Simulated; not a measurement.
# TbN, a composed functional: a self-consistent calculation at fixed positions

Program: an electronic-structure code (development build), plane waves with its own PAW datasets. The cell is a known structure type with other elements put in, at an estimated volume. It was generated, and needn't be a real material.

## Input

Lengths are in Å, energies in eV and positions fractional. Keys for the starting density, mixing and convergence are left out.

```yaml
crystal:
  lattice:
    - [0.0, 2.476757, 2.476757]
    - [2.476757, 0.0, 2.476757]
    - [2.476757, 2.476757, 0.0]
  atoms:
    - { symbol: Tb, position: [0.0, 0.0, 0.0], spin: 6.0 }
    - { symbol: "N", position: [0.5, 0.5, 0.5] }
kpoints:
  mp_grid: { grid: [4, 4, 4], shift: [0, 0, 0] }
magnetization:
  spin_polarized: true
scf:
  occupations: { method: fermi_dirac }
hamiltonian:
  pseudopotentials: { kind: paw }
  xc:
    exchange: pbe
    correlation: pbe
    exx: { coeff: 0.263, omega: 0.338 }
basis:
  ecutwfc: 420
```

## Result

The hybrid ran on the mesh above. Its free energy and density were then corrected to a 6×6×6 mesh, by adding the change that a PBE run showed between the two meshes.

- Free energy: -10332.7981 eV per cell, -5166.3990 eV per atom (its zero depends on the PAW datasets)
- Valence electrons: 24
- k-points at the start of the run: 8
- Spin: collinear
- Total spin moment of the cell: about 6.0 μB

Electrons near each atom are the smooth valence density's integral over a sphere (radii in Å: Tb 1.40, N 1.02). The spheres may overlap, only waves up to 11 Å⁻¹ are summed, and the values aren't ionic charges. The spin moments are the program's own, from other spheres that don't overlap.

| Atom | Electrons | Spin moment, μB |
|---|---|---|
| Tb 1 | 16.80 | 5.97 |
| N 2 | 4.86 | -0.09 |

Long-wave Fourier components of the smooth valence density, as its integral over the cell times exp(-iG·r), in electrons:

| h k l | d, Å | Re | Im |
|---|---|---|---|
| 0 0 1 | 2.860 | 7.70 | 0.00 |
| 0 1 0 | 2.860 | 7.70 | 0.00 |
| 1 0 0 | 2.860 | 7.70 | 0.00 |
| 1 1 1 | 2.860 | 7.70 | 0.00 |
| 0 1 1 | 2.477 | 12.7 | 0.00 |
| 1 0 1 | 2.477 | 12.7 | 0.00 |
| 1 1 0 | 2.477 | 12.7 | 0.00 |
| 0 1 -1 | 1.751 | 7.70 | 0.00 |
| 1 0 -1 | 1.751 | 7.70 | 0.00 |
| 1 1 2 | 1.751 | 7.70 | 0.00 |
| 1 -1 0 | 1.751 | 7.70 | 0.00 |
| 1 2 1 | 1.751 | 7.70 | 0.00 |
| 2 1 1 | 1.751 | 7.70 | 0.00 |
| 1 1 -1 | 1.494 | 3.65 | 0.00 |

This state isn't known to be the ground state. An open f shell has many self-consistent states, and a run often ends in a higher one.
